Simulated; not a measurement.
# FeSnAg2S4, r2SCAN +U: a self-consistent calculation at fixed positions

Program: an electronic-structure code (development build), plane waves with its own PAW datasets. The cell is strained, with displaced atoms. It was generated, and needn't be a real material.

## Input

Lengths are in Å, energies in eV and positions fractional. Keys for the starting density, mixing and convergence are left out.

```yaml
crystal:
  lattice:
    - [0.019988, 5.523804, -0.01999]
    - [5.593539, 0.019988, 0.089343]
    - [2.721468, 2.790981, -5.332272]
  atoms:
    - { symbol: Fe, position: [0.976483, 0.985916, 0.010488] }
    - { symbol: Sn, position: [0.489618, 0.493104, 0.001763] }
    - { symbol: Ag, position: [0.260792, 0.747092, 0.490886] }
    - { symbol: Ag, position: [0.741595, 0.254037, 0.508326] }
    - { symbol: S, position: [0.372278, 0.374742, 0.742997] }
    - { symbol: S, position: [0.63582, 0.102023, 0.257945] }
    - { symbol: S, position: [0.895787, 0.88957, 0.732466] }
    - { symbol: S, position: [0.115789, 0.646954, 0.256846] }
kpoints:
  mp_grid: { grid: [4, 4, 4], shift: [0.0, 0.0, 0.5] }
magnetization:
  spin_polarized: true
scf:
  occupations: { method: fermi_dirac, width: 0.0246 }
hamiltonian:
  pseudopotentials: { kind: paw }
  xc: r2scan
  hubbard:
    projectors: all-electron-ortho-atomic
    sites: [{ species: Fe, l: d, u_eff: 1.2 }]
basis:
  ecutwfc: 500
```

## Result

- Free energy: -29357.0330 eV per cell, -3669.6291 eV per atom (its zero depends on the PAW datasets)
- Energy extrapolated to zero smearing: -29357.0330 eV per cell
- Valence electrons: 92
- k-points at the start of the run: 32
- Spin: collinear
- Total spin moment of the cell: about 4.0 μB

Electrons near each atom are the smooth valence density's integral over a sphere (radii in Å: Fe 1.40, Sn 1.40, Ag 1.40, S 1.32). The spheres may overlap, only waves up to 11 Å⁻¹ are summed, and the values aren't ionic charges. The spin moments are the program's own, from other spheres that don't overlap.

| Atom | Electrons | Spin moment, μB |
|---|---|---|
| Fe 1 | 15.45 | 3.25 |
| Sn 2 | 12.25 | 0.00 |
| Ag 3 | 18.50 | 0.04 |
| Ag 4 | 18.38 | 0.04 |
| S 5 | 5.61 | 0.04 |
| S 6 | 5.58 | 0.05 |
| S 7 | 5.53 | 0.06 |
| S 8 | 5.59 | 0.04 |

Eigenvalues of the Hubbard occupation matrices (spin up; spin down):

- Fe 1 3d: 0.98 0.98 0.99 0.99 1.00; 0.09 0.12 0.15 0.22 0.90

Long-wave Fourier components of the smooth valence density, as its integral over the cell times exp(-iG·r), in electrons:

| h k l | d, Å | Re | Im |
|---|---|---|---|
| 0 0 1 | 5.365 | -8.70 | -1.14 |
| 0 1 0 | 5.025 | 3.26 | 1.34 |
| 1 0 1 | 4.926 | 3.64 | 0.35 |
| 1 0 0 | 4.896 | 1.62 | 1.26 |
| 0 1 1 | 4.895 | 6.22 | -0.85 |
| 1 1 1 | 3.944 | -7.31 | 3.22 |
| 1 -1 0 | 3.915 | -6.83 | 1.07 |
| 1 -1 1 | 3.205 | 46.6 | 11.6 |
| 1 1 0 | 3.204 | 46.9 | 15.1 |
| 1 1 2 | 3.152 | 45.7 | -9.66 |
| 1 -1 -1 | 3.122 | 45.3 | -9.58 |
| 0 1 -1 | 3.058 | 1.37 | 1.59 |
| 1 0 2 | 3.012 | 4.20 | -0.38 |
| 1 0 -1 | 2.992 | 5.25 | 1.63 |

This state isn't known to be the ground state.
